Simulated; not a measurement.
# K2SnCl6, revPBE: a self-consistent calculation at fixed positions

Program: an electronic-structure code (development build), plane waves with its own PAW datasets. The cell is a known structure type with other elements put in, at an estimated volume, with no exact symmetry. It was generated, and needn't be a real material.

## Input

Lengths are in Å, energies in eV and positions fractional. Keys for the starting density, mixing and convergence are left out.

```yaml
crystal:
  lattice:
    - [-0.0113271, 4.79712863, 4.79718996]
    - [4.7946448, -0.0105229, 4.79638576]
    - [4.78938731, 4.79106694, -0.0052654]
  atoms:
    - { symbol: K, position: [0.259319, 0.227534, 0.265485] }
    - { symbol: K, position: [0.752653, 0.740902, 0.740977] }
    - { symbol: Sn, position: [0.951125, 0.026731, 0.02075] }
    - { symbol: Cl, position: [0.743811, 0.261323, 0.224954] }
    - { symbol: Cl, position: [0.243965, 0.794113, 0.24815] }
    - { symbol: Cl, position: [0.270336, 0.752399, 0.7294] }
    - { symbol: Cl, position: [0.817299, 0.241164, 0.738525] }
    - { symbol: Cl, position: [0.293203, 0.25638, 0.730817] }
    - { symbol: Cl, position: [0.767001, 0.764189, 0.283659] }
kpoints:
  mp_grid: { grid: [3, 3, 3], shift: [0.0, 0.0, 0.0] }
magnetization:
  spin_polarized: false
scf:
  occupations: { method: fermi_dirac, width: 0.0877 }
  lower_state_search: "off"
hamiltonian:
  pseudopotentials: { kind: paw }
  xc: revpbe
basis:
  ecutwfc: 420
```

## Result

- Free energy: -15614.3820 eV per cell, -1734.9313 eV per atom (its zero depends on the PAW datasets)
- Energy extrapolated to zero smearing: -15614.3820 eV per cell
- Valence electrons: 74
- k-points at the start of the run: 14
- Spin: not polarised

Electrons near each atom are the smooth valence density's integral over a sphere (radii in Å: K 1.40, Sn 1.40, Cl 1.28). The spheres may overlap, only waves up to 11 Å⁻¹ are summed, and the values aren't ionic charges.

| Atom | Electrons |
|---|---|
| K 1 | 7.82 |
| K 2 | 7.82 |
| Sn 3 | 12.98 |
| Cl 4 | 6.46 |
| Cl 5 | 6.25 |
| Cl 6 | 6.23 |
| Cl 7 | 6.50 |
| Cl 8 | 6.23 |
| Cl 9 | 6.40 |

Long-wave Fourier components of the smooth valence density, as its integral over the cell times exp(-iG·r), in electrons:

| h k l | d, Å | Re | Im |
|---|---|---|---|
| 1 0 0 | 5.548 | 11.2 | 2.74 |
| 0 1 0 | 5.547 | 13.8 | -1.98 |
| 0 0 1 | 5.539 | 8.09 | -1.17 |
| 1 1 1 | 5.531 | 14.6 | -0.46 |
| 1 1 0 | 4.799 | 7.58 | -0.77 |
| 1 0 1 | 4.799 | 7.84 | 2.80 |
| 0 1 1 | 4.798 | 7.02 | -7.27 |
| 1 -1 0 | 3.399 | 11.2 | 2.15 |
| 0 1 -1 | 3.395 | 11.5 | 0.89 |
| 1 0 -1 | 3.395 | 10.7 | 4.54 |
| 2 1 1 | 3.392 | 13.2 | 10.3 |
| 1 2 1 | 3.391 | 11.4 | 0.02 |
| 1 1 2 | 3.387 | 11.1 | -3.33 |
| 1 -1 1 | 2.897 | 2.34 | 2.91 |

This state isn't known to be the ground state.
